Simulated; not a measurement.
# Rh3Ho3In3, PBE: a self-consistent calculation at fixed positions

Program: an electronic-structure code (development build), plane waves with its own PAW datasets. The cell is strained, with displaced atoms. It was generated, and needn't be a real material.

## Input

Lengths are in Å, energies in eV and positions fractional. Keys for the starting density, mixing and convergence are left out.

```yaml
crystal:
  lattice:
    - [7.786975, 0.004755, 0.048222]
    - [-3.889369, 6.543272, 0.136612]
    - [0.024893, 0.095802, 3.990843]
  atoms:
    - { symbol: Rh, position: [0.304476, 0.667698, 0.980464] }
    - { symbol: Rh, position: [0.676157, 0.353721, 0.998981] }
    - { symbol: Ho, position: [0.406931, 0.002379, 0.52058] }
    - { symbol: Ho, position: [0.618997, 0.568912, 0.496955] }
    - { symbol: Ho, position: [0.001337, 0.421314, 0.521301] }
    - { symbol: In, position: [0.744692, 0.978004, 0.994366] }
    - { symbol: In, position: [0.245296, 0.243329, 0.022854] }
    - { symbol: In, position: [0.024656, 0.744012, 0.003615] }
    - { symbol: Rh, position: [0.988207, 0.006188, 0.525833] }
kpoints:
  mp_grid: { grid: [3, 3, 5], shift: [0.0, 0.5, 0.0] }
magnetization:
  spin_polarized: false
scf:
  occupations: { method: fermi_dirac }
  lower_state_search: "off"
hamiltonian:
  pseudopotentials: { kind: paw }
  xc: pbe
basis:
  ecutwfc: 420
```

## Result

- Free energy: -69958.3037 eV per cell, -7773.1449 eV per atom (its zero depends on the PAW datasets)
- Energy extrapolated to zero smearing: -69957.2456 eV per cell
- Valence electrons: 153
- k-points at the start of the run: 23
- Spin: not polarised

Electrons near each atom are the smooth valence density's integral over a sphere (radii in Å: Rh 1.40, Ho 1.40, In 1.40). The spheres may overlap, only waves up to 11 Å⁻¹ are summed, and the values aren't ionic charges.

| Atom | Electrons |
|---|---|
| Rh 1 | 16.24 |
| Rh 2 | 16.25 |
| Ho 3 | 18.93 |
| Ho 4 | 18.99 |
| Ho 5 | 18.97 |
| In 6 | 11.53 |
| In 7 | 11.51 |
| In 8 | 11.66 |
| Rh 9 | 16.29 |

Long-wave Fourier components of the smooth valence density, as its integral over the cell times exp(-iG·r), in electrons:

| h k l | d, Å | Re | Im |
|---|---|---|---|
| 1 0 0 | 6.693 | 3.89 | 0.88 |
| 1 -1 0 | 6.688 | -5.26 | -7.83 |
| 0 1 0 | 6.540 | -5.05 | 0.82 |
| 0 0 1 | 3.987 | -6.64 | 6.49 |
| 2 -1 0 | 3.893 | 9.87 | 26.2 |
| 1 1 0 | 3.805 | 7.17 | -12.6 |
| 1 -2 0 | 3.803 | 11.6 | 2.92 |
| 0 1 1 | 3.480 | -6.04 | 5.37 |
| 1 0 1 | 3.480 | -3.53 | -2.67 |
| 1 -1 -1 | 3.446 | -4.52 | 6.45 |
| 1 -1 1 | 3.404 | -7.89 | -1.10 |
| 1 0 -1 | 3.373 | -5.21 | -6.11 |
| 2 0 0 | 3.346 | 8.10 | -5.19 |
| 2 -2 0 | 3.344 | 19.9 | -2.41 |

This state isn't known to be the ground state.
